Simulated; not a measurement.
# Sr4P8, a composed functional: a self-consistent calculation at fixed positions

Program: an electronic-structure code (development build), plane waves with its own PAW datasets. The cell is a known structure type with other elements put in, at an estimated volume. It was generated, and needn't be a real material.

## Input

Lengths are in Å, energies in eV and positions fractional. Keys for the starting density, mixing and convergence are left out.

```yaml
crystal:
  lattice:
    - [6.219235, 0.0, 0.0]
    - [0.0, 6.219235, 0.0]
    - [0.0, 0.0, 6.219235]
  atoms:
    - { symbol: Sr, position: [0.0, 0.0, 0.0] }
    - { symbol: Sr, position: [0.5, 0.0, 0.5] }
    - { symbol: Sr, position: [0.5, 0.5, 0.0] }
    - { symbol: Sr, position: [0.0, 0.5, 0.5] }
    - { symbol: P, position: [0.394, 0.394, 0.394] }
    - { symbol: P, position: [0.106, 0.606, 0.894] }
    - { symbol: P, position: [0.894, 0.106, 0.606] }
    - { symbol: P, position: [0.606, 0.894, 0.106] }
    - { symbol: P, position: [0.606, 0.606, 0.606] }
    - { symbol: P, position: [0.894, 0.394, 0.106] }
    - { symbol: P, position: [0.106, 0.894, 0.394] }
    - { symbol: P, position: [0.394, 0.106, 0.894] }
kpoints:
  mp_grid: { grid: [3, 3, 3], shift: [0.5, 0.5, 0.5] }
magnetization:
  spin_polarized: false
scf:
  occupations: { method: fermi_dirac }
  lower_state_search: "off"
hamiltonian:
  pseudopotentials: { kind: paw }
  xc: { exchange: { rpw86: 0.12, pbe: 0.88 }, correlation: lyp }
basis:
  ecutwfc: 420
```

## Result

- Free energy: -20250.4221 eV per cell, -1687.5352 eV per atom (its zero depends on the PAW datasets)
- Energy extrapolated to zero smearing: -20250.2297 eV per cell
- Valence electrons: 80
- k-points at the start of the run: 4
- Spin: not polarised

Electrons near each atom are the smooth valence density's integral over a sphere (radii in Å: Sr 1.40, P 1.39). The spheres may overlap, only waves up to 11 Å⁻¹ are summed, and the values aren't ionic charges.

| Atom | Electrons |
|---|---|
| Sr 1 | 8.54 |
| Sr 2 | 8.54 |
| Sr 3 | 8.54 |
| Sr 4 | 8.54 |
| P 5 | 4.61 |
| P 6 | 4.61 |
| P 7 | 4.61 |
| P 8 | 4.61 |
| P 9 | 4.61 |
| P 10 | 4.61 |
| P 11 | 4.61 |
| P 12 | 4.61 |

Long-wave Fourier components of the smooth valence density, as its integral over the cell times exp(-iG·r), in electrons:

| h k l | d, Å | Re | Im |
|---|---|---|---|
| 1 1 1 | 3.591 | 13.1 | 0.00 |
| 1 1 -1 | 3.591 | 13.1 | 0.00 |
| 1 -1 1 | 3.591 | 13.1 | 0.00 |
| 1 -1 -1 | 3.591 | 13.1 | 0.00 |
| 0 0 2 | 3.110 | 23.2 | 0.00 |
| 0 2 0 | 3.110 | 23.2 | 0.00 |
| 2 0 0 | 3.110 | 23.2 | 0.00 |
| 0 2 1 | 2.781 | 7.35 | 0.00 |
| 0 2 -1 | 2.781 | -7.35 | 0.00 |
| 1 0 2 | 2.781 | 7.35 | 0.00 |
| 1 0 -2 | 2.781 | -7.35 | 0.00 |
| 2 1 0 | 2.781 | 7.35 | 0.00 |
| 2 -1 0 | 2.781 | -7.35 | 0.00 |
| 1 1 2 | 2.539 | -4.45 | 0.00 |

This state isn't known to be the ground state.
